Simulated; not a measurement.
# O6CoReSr2, r2SCAN with spin-orbit coupling: a self-consistent calculation at fixed positions

Program: an electronic-structure code (development build), plane waves with its own PAW datasets. The cell is strained, with displaced atoms. It was generated, and needn't be a real material.

## Input

Lengths are in Å, energies in eV and positions fractional. Keys for the starting density, mixing and convergence are left out.

```yaml
crystal:
  lattice:
    - [-0.191625, 5.444628, 0.057215]
    - [5.806989, -0.191625, -0.028044]
    - [2.827724, 2.585611, -3.999691]
  atoms:
    - { symbol: O, position: [0.246387, 0.314742, 0.951638] }
    - { symbol: O, position: [0.260397, 0.783083, 0.985679] }
    - { symbol: O, position: [0.796696, 0.723581, 0.992254] }
    - { symbol: O, position: [0.71898, 0.233745, 0.010259] }
    - { symbol: Co, position: [0.009114, 0.976227, 0.022426] }
    - { symbol: Re, position: [0.486976, 0.484414, 0.022214] }
    - { symbol: Sr, position: [0.784479, 0.276693, 0.486153] }
    - { symbol: Sr, position: [0.277144, 0.752832, 0.497649] }
    - { symbol: O, position: [0.255358, 0.258606, 0.459344] }
    - { symbol: O, position: [0.738573, 0.759558, 0.49183] }
kpoints:
  mp_grid: { grid: [4, 4, 5], shift: [0.0, 0.0, 0.5] }
magnetization:
  noncollinear: true
  spin_orbit: true
scf:
  occupations: { method: gaussian, width: 0.0482 }
hamiltonian:
  pseudopotentials: { kind: paw_fr }
  xc: r2scan
basis:
  ecutwfc: 500
```

## Result

- Free energy: -26504.4065 eV per cell, -2650.4406 eV per atom (its zero depends on the PAW datasets)
- Energy extrapolated to zero smearing: -26504.4020 eV per cell
- Valence electrons: 88
- k-points at the start of the run: 42
- Spin: spinor wavefunctions, with every site's spin moment under 0.01 μB

Electrons near each atom are the smooth valence density's integral over a sphere (radii in Å: O 0.95, Co 1.39, Re 1.40, Sr 1.40). The spheres may overlap, only waves up to 11 Å⁻¹ are summed, and the values aren't ionic charges.

| Atom | Electrons |
|---|---|
| O 1 | 5.78 |
| O 2 | 5.71 |
| O 3 | 5.72 |
| O 4 | 5.69 |
| Co 5 | 17.19 |
| Re 6 | 14.48 |
| Sr 7 | 8.02 |
| Sr 8 | 8.06 |
| O 9 | 5.84 |
| O 10 | 5.71 |

Long-wave Fourier components of the smooth valence density, as its integral over the cell times exp(-iG·r), in electrons:

| h k l | d, Å | Re | Im |
|---|---|---|---|
| 0 1 1 | 4.719 | 2.01 | 0.24 |
| 0 1 0 | 4.680 | 1.04 | 1.62 |
| 1 0 0 | 4.543 | 3.58 | -2.01 |
| 1 0 1 | 4.458 | 5.45 | -2.32 |
| 1 -1 0 | 4.106 | 21.0 | -2.37 |
| 0 0 1 | 4.013 | 22.0 | -3.66 |
| 1 1 1 | 3.837 | 22.0 | 4.74 |
| 1 -1 -1 | 2.901 | 19.4 | -3.05 |
| 0 2 1 | 2.898 | 20.8 | 2.85 |
| 1 -1 1 | 2.840 | 17.5 | -7.74 |
| 1 1 0 | 2.785 | 18.7 | 2.67 |
| 1 1 2 | 2.762 | 19.1 | -7.32 |
| 2 0 1 | 2.717 | 18.8 | -4.38 |
| 1 -2 -1 | 2.515 | -2.63 | -2.34 |

A later search on this cell and these settings reached a state 108 meV per atom lower, so the state above isn't the ground state.
